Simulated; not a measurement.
# Os4S7, r2SCAN: a self-consistent calculation at fixed positions

Program: an electronic-structure code (development build), plane waves with its own PAW datasets. The cell is a crystal's, with a point defect. It was generated, and needn't be a real material.

## Input

Lengths are in Å, energies in eV and positions fractional. Keys for the starting density, mixing and convergence are left out.

```yaml
crystal:
  lattice:
    - [5.61035, 0.026515, -0.044853]
    - [0.026515, 5.839939, 0.067056]
    - [-0.044853, 0.067056, 5.751375]
  atoms:
    - { symbol: Os, position: [0.02607, 0.997001, 0.0058] }
    - { symbol: Os, position: [0.521646, 0.972832, 0.485877] }
    - { symbol: Os, position: [0.490899, 0.503686, 0.984251] }
    - { symbol: Os, position: [0.994267, 0.494219, 0.509165] }
    - { symbol: S, position: [0.385538, 0.364933, 0.371103] }
    - { symbol: S, position: [0.129998, 0.636824, 0.911526] }
    - { symbol: S, position: [0.83282, 0.109163, 0.626959] }
    - { symbol: S, position: [0.601208, 0.60844, 0.610248] }
    - { symbol: S, position: [0.882494, 0.388481, 0.099898] }
    - { symbol: S, position: [0.121215, 0.875689, 0.416753] }
    - { symbol: S, position: [0.373978, 0.13316, 0.908273] }
kpoints:
  mp_grid: { grid: [3, 3, 3], shift: [0.5, 0.5, 0.5] }
magnetization:
  spin_polarized: false
scf:
  occupations: { method: methfessel_paxton, width: 0.1158 }
  lower_state_search: "off"
hamiltonian:
  pseudopotentials: { kind: paw }
  xc: r2scan
basis:
  ecutwfc: 500
```

## Result

- Free energy: -51929.8475 eV per cell, -4720.8952 eV per atom (its zero depends on the PAW datasets)
- Energy extrapolated to zero smearing: -51929.8492 eV per cell
- Valence electrons: 106
- k-points at the start of the run: 14
- Spin: not polarised

Electrons near each atom are the smooth valence density's integral over a sphere (radii in Å: Os 1.40, S 1.32). The spheres may overlap, only waves up to 11 Å⁻¹ are summed, and the values aren't ionic charges.

| Atom | Electrons |
|---|---|
| Os 1 | 15.03 |
| Os 2 | 15.19 |
| Os 3 | 15.20 |
| Os 4 | 14.87 |
| S 5 | 5.48 |
| S 6 | 5.78 |
| S 7 | 5.73 |
| S 8 | 5.71 |
| S 9 | 5.50 |
| S 10 | 5.52 |
| S 11 | 5.51 |

Long-wave Fourier components of the smooth valence density, as the integral over the cell of the density times exp(-iG·r), in electrons:

| h k l | d, Å | Re | Im |
|---|---|---|---|
| 0 1 0 | 5.839 | -3.53 | -0.88 |
| 0 0 1 | 5.750 | -2.62 | 3.37 |
| 1 0 0 | 5.610 | 1.78 | -3.78 |
| 0 1 1 | 4.145 | -4.31 | -4.33 |
| 1 1 0 | 4.064 | 4.24 | -0.80 |
| 0 1 -1 | 4.050 | -0.66 | -2.75 |
| 1 0 -1 | 4.048 | 4.86 | -5.63 |
| 1 -1 0 | 4.026 | -0.15 | -2.12 |
| 1 0 1 | 3.984 | 0.15 | -8.58 |
| 1 -1 -1 | 3.341 | 32.7 | -6.73 |
| 1 1 1 | 3.326 | 32.1 | 0.17 |
| 1 1 -1 | 3.312 | 32.3 | -1.08 |
| 1 -1 1 | 3.256 | 27.6 | -5.35 |
| 0 2 0 | 2.919 | 35.5 | 1.21 |

This state isn't known to be the ground state.
